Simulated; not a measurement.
# Hg2, PBE with spin-orbit coupling: a self-consistent calculation at fixed positions

Program: an electronic-structure code (development build), plane waves with its own PAW datasets. The cell is a known structure type with other elements put in, then strained and with its atoms displaced. It was generated, and needn't be a real material.

## Input

Lengths are in Å, energies in eV and positions fractional. Keys for the starting density, mixing and convergence are left out.

```yaml
crystal:
  lattice:
    - [1.783157, 3.055295, -0.006355]
    - [-1.806957, 3.069036, -0.022665]
    - [0.025608, -0.026306, 5.413744]
  atoms:
    - { symbol: Hg, position: [0.499725, 0.148052, 0.302562] }
    - { symbol: Hg, position: [0.758728, 0.492316, 0.692864] }
kpoints:
  mp_grid: { grid: [6, 6, 4], shift: [0.5, 0.0, 0.5] }
magnetization:
  noncollinear: true
  spin_orbit: true
scf:
  occupations: { method: fermi_dirac, width: 0.0678 }
hamiltonian:
  pseudopotentials: { kind: paw_fr }
  xc: pbe
basis:
  ecutwfc: 420
```

## Result

- Free energy: -27707.7855 eV per cell, -13853.8927 eV per atom (its zero depends on the PAW datasets)
- Energy extrapolated to zero smearing: -27707.7833 eV per cell
- Valence electrons: 40
- k-points at the start of the run: 72
- Spin: spinor wavefunctions, with every site's spin moment under 0.01 μB

Electrons near each atom are the smooth valence density's integral over a sphere (radii in Å: Hg 1.40). The spheres may overlap, only waves up to 11 Å⁻¹ are summed, and the values aren't ionic charges.

| Atom | Electrons |
|---|---|
| Hg 1 | 18.52 |
| Hg 2 | 18.52 |

Long-wave Fourier components of the smooth valence density, as its integral over the cell times exp(-iG·r), in electrons:

| h k l | d, Å | Re | Im |
|---|---|---|---|
| 0 0 1 | 5.413 | -11.5 | -0.17 |
| 0 1 0 | 3.107 | -5.16 | -10.9 |
| 1 0 0 | 3.087 | -12.1 | 12.7 |
| 1 1 0 | 3.062 | -7.70 | -2.53 |
| 0 1 -1 | 2.710 | 9.93 | 20.3 |
| 0 0 2 | 2.707 | -17.5 | -0.50 |
| 1 0 1 | 2.685 | -7.12 | 7.29 |
| 0 1 1 | 2.680 | -6.26 | -13.8 |
| 1 0 -1 | 2.678 | 14.0 | -15.2 |
| 1 1 -1 | 2.676 | -16.8 | -5.28 |
| 1 1 1 | 2.654 | 21.1 | 7.28 |
| 0 1 -2 | 2.054 | -1.47 | -2.89 |
| 1 0 2 | 2.038 | 11.3 | -11.2 |
| 1 1 -2 | 2.038 | 13.0 | 3.88 |

This state isn't known to be the ground state.
